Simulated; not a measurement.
# Sn3Rh3Tm3, PBE: a self-consistent calculation at fixed positions

Program: an electronic-structure code (development build), plane waves with its own PAW datasets. The cell is strained, with displaced atoms. It was generated, and needn't be a real material.

## Input

Lengths are in Å, energies in eV and positions fractional. Keys for the starting density, mixing and convergence are left out.

```yaml
crystal:
  lattice:
    - [3.678528, 6.342365, -0.016824]
    - [-3.679809, 6.343104, -0.005348]
    - [-0.005618, -0.006267, 3.590637]
  atoms:
    - { symbol: Sn, position: [0.737371, 0.261714, 0.453776] }
    - { symbol: Sn, position: [0.262436, 0.035679, 0.497019] }
    - { symbol: Sn, position: [0.036705, 0.718363, 0.522133] }
    - { symbol: Rh, position: [0.333773, 0.344492, 0.475986] }
    - { symbol: Rh, position: [0.635919, 0.711444, 0.57421] }
    - { symbol: Tm, position: [0.379338, 0.604487, 0.048043] }
    - { symbol: Tm, position: [0.595609, 0.019588, 0.998476] }
    - { symbol: Tm, position: [0.013663, 0.39993, 0.013309] }
    - { symbol: Rh, position: [0.986262, 0.018389, 0.991392] }
kpoints:
  mp_grid: { grid: [3, 3, 5], shift: [0.5, 0.0, 0.0] }
magnetization:
  spin_polarized: false
scf:
  occupations: { method: fermi_dirac }
  lower_state_search: "off"
hamiltonian:
  pseudopotentials: { kind: paw }
  xc: pbe
basis:
  ecutwfc: 420
```

## Result

- Free energy: -76019.4527 eV per cell, -8446.6059 eV per atom (its zero depends on the PAW datasets)
- Energy extrapolated to zero smearing: -76018.9105 eV per cell
- Valence electrons: 162
- k-points at the start of the run: 23
- Spin: not polarised

Electrons near each atom are the smooth valence density's integral over a sphere (radii in Å: Sn 1.40, Rh 1.40, Tm 1.40). The spheres may overlap, only waves up to 11 Å⁻¹ are summed, and the values aren't ionic charges.

| Atom | Electrons |
|---|---|
| Sn 1 | 12.58 |
| Sn 2 | 12.60 |
| Sn 3 | 12.59 |
| Rh 4 | 16.68 |
| Rh 5 | 16.35 |
| Tm 6 | 21.17 |
| Tm 7 | 21.17 |
| Tm 8 | 21.11 |
| Rh 9 | 16.59 |

Long-wave Fourier components of the smooth valence density, as its integral over the cell times exp(-iG·r), in electrons:

| h k l | d, Å | Re | Im |
|---|---|---|---|
| 0 1 0 | 6.366 | -1.13 | -4.57 |
| 1 0 0 | 6.364 | -4.12 | -7.47 |
| 1 1 0 | 6.343 | -3.94 | 6.52 |
| 1 -1 0 | 3.679 | -2.42 | 26.4 |
| 1 2 0 | 3.667 | 1.70 | 11.1 |
| 2 1 0 | 3.666 | 7.15 | -14.7 |
| 0 0 1 | 3.591 | 12.7 | -3.70 |
| 0 2 0 | 3.183 | 13.0 | -7.40 |
| 2 0 0 | 3.182 | 17.5 | -5.01 |
| 2 2 0 | 3.171 | 18.9 | 8.19 |
| 1 0 -1 | 3.133 | 14.2 | 0.91 |
| 1 1 -1 | 3.129 | 1.27 | 9.13 |
| 0 1 1 | 3.129 | -3.19 | 3.08 |
| 0 1 -1 | 3.126 | 12.1 | -7.31 |

This state isn't known to be the ground state.
